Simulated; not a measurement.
# I2Y2O4F4, PBE: a self-consistent calculation at fixed positions

Program: an electronic-structure code (development build), plane waves with its own PAW datasets. The cell is a known structure type with other elements put in, then strained and with its atoms displaced. It was generated, and needn't be a real material.

## Input

Lengths are in Å, energies in eV and positions fractional. Keys for the starting density, mixing and convergence are left out.

```yaml
crystal:
  lattice:
    - [3.437307, 3.60677, -0.008838]
    - [3.442786, -3.611989, -0.007304]
    - [0.017123, 0.00155, -7.301531]
  atoms:
    - { symbol: I, position: [0.536604, 0.466064, 0.738824] }
    - { symbol: I, position: [0.459648, 0.534642, 0.243463] }
    - { symbol: "Y", position: [0.988411, 0.996263, 0.007602] }
    - { symbol: "Y", position: [0.994701, 0.01138, 0.510413] }
    - { symbol: O, position: [0.687108, 0.306515, 0.941274] }
    - { symbol: O, position: [0.313705, 0.687427, 0.44268] }
    - { symbol: O, position: [0.316126, 0.682301, 0.065092] }
    - { symbol: O, position: [0.675386, 0.314686, 0.561639] }
    - { symbol: F, position: [0.252177, 0.178986, 0.752788] }
    - { symbol: F, position: [0.756128, 0.833747, 0.258161] }
    - { symbol: F, position: [0.169776, 0.256776, 0.240247] }
    - { symbol: F, position: [0.824607, 0.7603, 0.753185] }
kpoints:
  mp_grid: { grid: [4, 4, 3], shift: [0.5, 0.0, 0.5] }
magnetization:
  spin_polarized: false
scf:
  occupations: { method: fermi_dirac }
  lower_state_search: "off"
hamiltonian:
  pseudopotentials: { kind: paw }
  xc: pbe
basis:
  ecutwfc: 420
```

## Result

- Free energy: -28217.4795 eV per cell, -2351.4566 eV per atom (its zero depends on the PAW datasets)
- Energy extrapolated to zero smearing: -28217.3341 eV per cell
- Valence electrons: 108
- k-points at the start of the run: 24
- Spin: not polarised

Electrons near each atom are the smooth valence density's integral over a sphere (radii in Å: I 1.40, Y 1.40, O 0.95, F 0.96). The spheres may overlap, only waves up to 11 Å⁻¹ are summed, and the values aren't ionic charges.

| Atom | Electrons |
|---|---|
| I 1 | 16.46 |
| I 2 | 16.50 |
| Y 3 | 8.93 |
| Y 4 | 8.91 |
| O 5 | 5.76 |
| O 6 | 5.78 |
| O 7 | 5.94 |
| O 8 | 5.96 |
| F 9 | 6.80 |
| F 10 | 6.79 |
| F 11 | 6.81 |
| F 12 | 6.80 |

Long-wave Fourier components of the smooth valence density, as its integral over the cell times exp(-iG·r), in electrons:

| h k l | d, Å | Re | Im |
|---|---|---|---|
| 0 0 1 | 7.301 | -0.18 | 0.09 |
| 0 1 0 | 4.984 | -12.8 | -0.66 |
| 1 0 0 | 4.977 | -13.1 | 0.56 |
| 0 1 1 | 4.122 | 11.2 | 0.46 |
| 1 0 1 | 4.119 | -10.5 | -0.76 |
| 0 1 -1 | 4.111 | -10.5 | -0.44 |
| 1 0 -1 | 4.105 | 12.2 | 0.14 |
| 0 0 2 | 3.651 | -19.5 | -4.10 |
| 1 -1 0 | 3.609 | 40.2 | 2.21 |
| 1 1 0 | 3.440 | 33.3 | 2.12 |
| 1 -1 1 | 3.236 | 24.1 | 1.23 |
| 1 -1 -1 | 3.235 | -24.6 | -0.14 |
| 1 1 1 | 3.118 | -0.16 | 0.31 |
| 1 1 -1 | 3.106 | -0.98 | 0.54 |

This state isn't known to be the ground state.
